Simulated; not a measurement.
# Sr2F2Zn2P2, a composed functional: a self-consistent calculation at fixed positions

Program: an electronic-structure code (development build), plane waves with its own PAW datasets. The cell is strained, with displaced atoms. It was generated, and needn't be a real material.

## Input

Lengths are in Å, energies in eV and positions fractional. Keys for the starting density, mixing and convergence are left out.

```yaml
crystal:
  lattice:
    - [4.129319, 0.058105, -0.032566]
    - [0.058105, 4.041481, 0.024245]
    - [-0.072792, 0.054193, 8.835609]
  atoms:
    - { symbol: Sr, position: [0.242471, 0.242661, 0.351989] }
    - { symbol: Sr, position: [0.75128, 0.748559, 0.658711] }
    - { symbol: F, position: [0.250197, 0.758844, 0.500735] }
    - { symbol: F, position: [0.749198, 0.243075, 0.498031] }
    - { symbol: Zn, position: [0.250784, 0.754247, 0.997519] }
    - { symbol: Zn, position: [0.741517, 0.257818, 0.999252] }
    - { symbol: P, position: [0.748572, 0.744913, 0.162565] }
    - { symbol: P, position: [0.24222, 0.264618, 0.834355] }
kpoints:
  mp_grid: { grid: [4, 5, 2], shift: [0.0, 0.0, 0.0] }
magnetization:
  spin_polarized: false
scf:
  occupations: { method: fermi_dirac }
  lower_state_search: "off"
hamiltonian:
  pseudopotentials: { kind: paw }
  xc: { exchange: rpw86, correlation: lyp }
basis:
  ecutwfc: 420
```

## Result

- Free energy: -17041.1959 eV per cell, -2130.1495 eV per atom (its zero depends on the PAW datasets)
- Energy extrapolated to zero smearing: -17041.1935 eV per cell
- Valence electrons: 68
- k-points at the start of the run: 22
- Spin: not polarised

Electrons near each atom are the smooth valence density's integral over a sphere (radii in Å: Sr 1.40, F 0.96, Zn 1.40, P 1.39). The spheres may overlap, only waves up to 11 Å⁻¹ are summed, and the values aren't ionic charges.

| Atom | Electrons |
|---|---|
| Sr 1 | 8.08 |
| Sr 2 | 8.04 |
| F 3 | 6.74 |
| F 4 | 6.74 |
| Zn 5 | 11.35 |
| Zn 6 | 11.35 |
| P 7 | 4.64 |
| P 8 | 4.66 |

Long-wave Fourier components of the smooth valence density, as its integral over the cell times exp(-iG·r), in electrons:

| h k l | d, Å | Re | Im |
|---|---|---|---|
| 0 0 1 | 8.834 | 3.64 | 0.56 |
| 0 0 2 | 4.417 | 24.8 | 0.75 |
| 1 0 0 | 4.128 | -0.12 | -0.01 |
| 0 1 0 | 4.040 | 0.24 | 0.02 |
| 1 0 -1 | 3.763 | 3.88 | 0.40 |
| 1 0 1 | 3.716 | -5.14 | 0.31 |
| 0 1 1 | 3.692 | -6.03 | -0.02 |
| 0 1 -1 | 3.657 | 3.79 | 0.77 |
| 1 0 -2 | 3.041 | -12.9 | -0.80 |
| 0 1 2 | 3.000 | 12.4 | -0.37 |
| 1 0 2 | 2.991 | 11.3 | -0.26 |
| 0 1 -2 | 2.963 | -11.3 | -0.66 |
| 0 0 3 | 2.945 | 11.0 | -0.62 |
| 1 1 0 | 2.929 | 15.0 | -0.70 |

This state isn't known to be the ground state.
